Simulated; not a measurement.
# IrCs2S6, a composed functional: a self-consistent calculation at fixed positions

Program: an electronic-structure code (development build), plane waves with its own PAW datasets. The cell is a known structure type with other elements put in, at an estimated volume. It was generated, and needn't be a real material.

## Input

Lengths are in Å, energies in eV and positions fractional. Keys for the starting density, mixing and convergence are left out.

```yaml
crystal:
  lattice:
    - [6.91215, 0.0, 0.0]
    - [-3.456075, 5.9861, 0.0]
    - [0.0, 0.0, 5.54602]
  atoms:
    - { symbol: Ir, position: [0.0, 0.0, 0.5] }
    - { symbol: Cs, position: [0.6667, 0.3333, 0.19957] }
    - { symbol: Cs, position: [0.3333, 0.6667, 0.80043] }
    - { symbol: S, position: [0.1497, 0.2995, 0.2862] }
    - { symbol: S, position: [0.7005, 0.8502, 0.2862] }
    - { symbol: S, position: [0.1498, 0.8503, 0.2862] }
    - { symbol: S, position: [0.2995, 0.1497, 0.7138] }
    - { symbol: S, position: [0.8502, 0.7005, 0.7138] }
    - { symbol: S, position: [0.8503, 0.1498, 0.7138] }
kpoints:
  mp_grid: { grid: [3, 3, 3], shift: [0.0, 0.0, 0.0] }
magnetization:
  spin_polarized: false
scf:
  occupations: { method: gaussian, width: 0.0165 }
  lower_state_search: "off"
hamiltonian:
  pseudopotentials: { kind: paw }
  xc: { exchange: { pbe: 0.87, rpbe: 0.13 }, correlation: pbe }
basis:
  ecutwfc: 420
```

## Result

- Free energy: -28693.9229 eV per cell, -3188.2137 eV per atom (its zero depends on the PAW datasets)
- Energy extrapolated to zero smearing: -28693.9220 eV per cell
- Valence electrons: 71
- k-points at the start of the run: 10
- Spin: not polarised

Electrons near each atom are the smooth valence density's integral over a sphere (radii in Å: Ir 1.40, Cs 1.40, S 1.32). The spheres may overlap, only waves up to 11 Å⁻¹ are summed, and the values aren't ionic charges.

| Atom | Electrons |
|---|---|
| Ir 1 | 17.26 |
| Cs 2 | 6.71 |
| Cs 3 | 6.71 |
| S 4 | 5.37 |
| S 5 | 5.37 |
| S 6 | 5.37 |
| S 7 | 5.37 |
| S 8 | 5.37 |
| S 9 | 5.37 |

Long-wave Fourier components of the smooth valence density, as its integral over the cell times exp(-iG·r), in electrons:

| h k l | d, Å | Re | Im |
|---|---|---|---|
| 0 1 0 | 5.986 | 16.5 | 0.00 |
| 1 0 0 | 5.986 | 16.5 | 0.00 |
| 1 -1 0 | 5.986 | 16.5 | 0.00 |
| 0 0 1 | 5.546 | -16.6 | 0.00 |
| 0 1 1 | 4.068 | -18.2 | 0.00 |
| 0 1 -1 | 4.068 | -12.4 | 0.00 |
| 1 0 1 | 4.068 | -12.4 | 0.00 |
| 1 0 -1 | 4.068 | -18.2 | 0.00 |
| 1 -1 1 | 4.068 | -18.2 | 0.00 |
| 1 -1 -1 | 4.068 | -12.4 | 0.00 |
| 1 1 0 | 3.456 | 13.0 | -0.01 |
| 2 -1 0 | 3.456 | 13.0 | 0.01 |
| 1 -2 0 | 3.456 | 13.0 | -0.01 |
| 0 2 0 | 2.993 | -0.38 | 0.00 |

This state isn't known to be the ground state.
